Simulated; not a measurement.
# Ni4Ho2Si4, PBE: a self-consistent calculation at fixed positions

Program: an electronic-structure code (development build), plane waves with its own PAW datasets. The cell is strained, with displaced atoms. It was generated, and needn't be a real material.

## Input

Lengths are in Å, energies in eV and positions fractional. Keys for the starting density, mixing and convergence are left out.

```yaml
crystal:
  lattice:
    - [-2.057146, 1.898627, 4.900348]
    - [3.928732, 0.067604, -0.104646]
    - [2.192353, 6.27205, -5.082621]
  atoms:
    - { symbol: Ni, position: [0.11969, 0.240727, 0.621101] }
    - { symbol: Ni, position: [0.604967, 0.207886, 0.127564] }
    - { symbol: Ni, position: [0.372322, 0.723932, 0.884268] }
    - { symbol: Ni, position: [0.869111, 0.761382, 0.36783] }
    - { symbol: Ho, position: [0.000306, 0.03056, 0.980809] }
    - { symbol: Ho, position: [0.513264, 0.007476, 0.50953] }
    - { symbol: Si, position: [0.103768, 0.39035, 0.314408] }
    - { symbol: Si, position: [0.597079, 0.367357, 0.81428] }
    - { symbol: Si, position: [0.427056, 0.622108, 0.195864] }
    - { symbol: Si, position: [0.919738, 0.622334, 0.694435] }
kpoints:
  mp_grid: { grid: [4, 5, 3], shift: [0.5, 0.5, 0.5] }
magnetization:
  spin_polarized: true
scf:
  occupations: { method: fermi_dirac, width: 0.0218 }
hamiltonian:
  pseudopotentials: { kind: paw }
  xc: pbe
basis:
  ecutwfc: 420
```

## Result

- Free energy: -48546.8953 eV per cell, -4854.6895 eV per atom (its zero depends on the PAW datasets)
- Energy extrapolated to zero smearing: -48546.8854 eV per cell
- Valence electrons: 130
- k-points at the start of the run: 30
- Spin: collinear
- Total spin moment of the cell: about 7.5 μB

Electrons near each atom are the smooth valence density's integral over a sphere (radii in Å: Ni 1.38, Ho 1.40, Si 1.40). The spheres may overlap, only waves up to 11 Å⁻¹ are summed, and the values aren't ionic charges. The spin moments are the program's own, from other spheres that don't overlap.

| Atom | Electrons | Spin moment, μB |
|---|---|---|
| Ni 1 | 17.73 | 0.01 |
| Ni 2 | 17.81 | 0.03 |
| Ni 3 | 17.74 | 0.02 |
| Ni 4 | 17.75 | 0.02 |
| Ho 5 | 18.92 | 3.69 |
| Ho 6 | 18.91 | 3.69 |
| Si 7 | 3.68 | 0.00 |
| Si 8 | 3.73 | 0.00 |
| Si 9 | 3.94 | 0.00 |
| Si 10 | 3.82 | 0.00 |

Long-wave Fourier components of the smooth valence density, as the integral over the cell of the density times exp(-iG·r), in electrons:

| h k l | d, Å | Re | Im |
|---|---|---|---|
| 0 0 1 | 7.650 | 0.62 | 1.72 |
| 1 0 0 | 4.986 | -1.27 | 0.54 |
| 1 0 -1 | 4.885 | -27.8 | -6.13 |
| 0 0 2 | 3.825 | 25.8 | 2.07 |
| 1 0 1 | 3.708 | 22.8 | 0.20 |
| 1 -1 -1 | 3.707 | 22.7 | 1.74 |
| 1 0 -2 | 3.586 | -0.38 | -7.89 |
| 0 1 0 | 3.578 | 28.4 | -3.26 |
| 0 1 1 | 3.482 | 0.95 | -2.23 |
| 1 -1 0 | 3.454 | 1.25 | 7.13 |
| 1 -1 -2 | 3.229 | 0.22 | -2.52 |
| 0 1 -1 | 3.044 | -2.20 | 1.34 |
| 0 1 2 | 2.874 | -23.1 | -7.21 |
| 1 -1 1 | 2.784 | -23.7 | 5.01 |

This state isn't known to be the ground state. An open f shell has many self-consistent states, and a run often ends in a higher one.
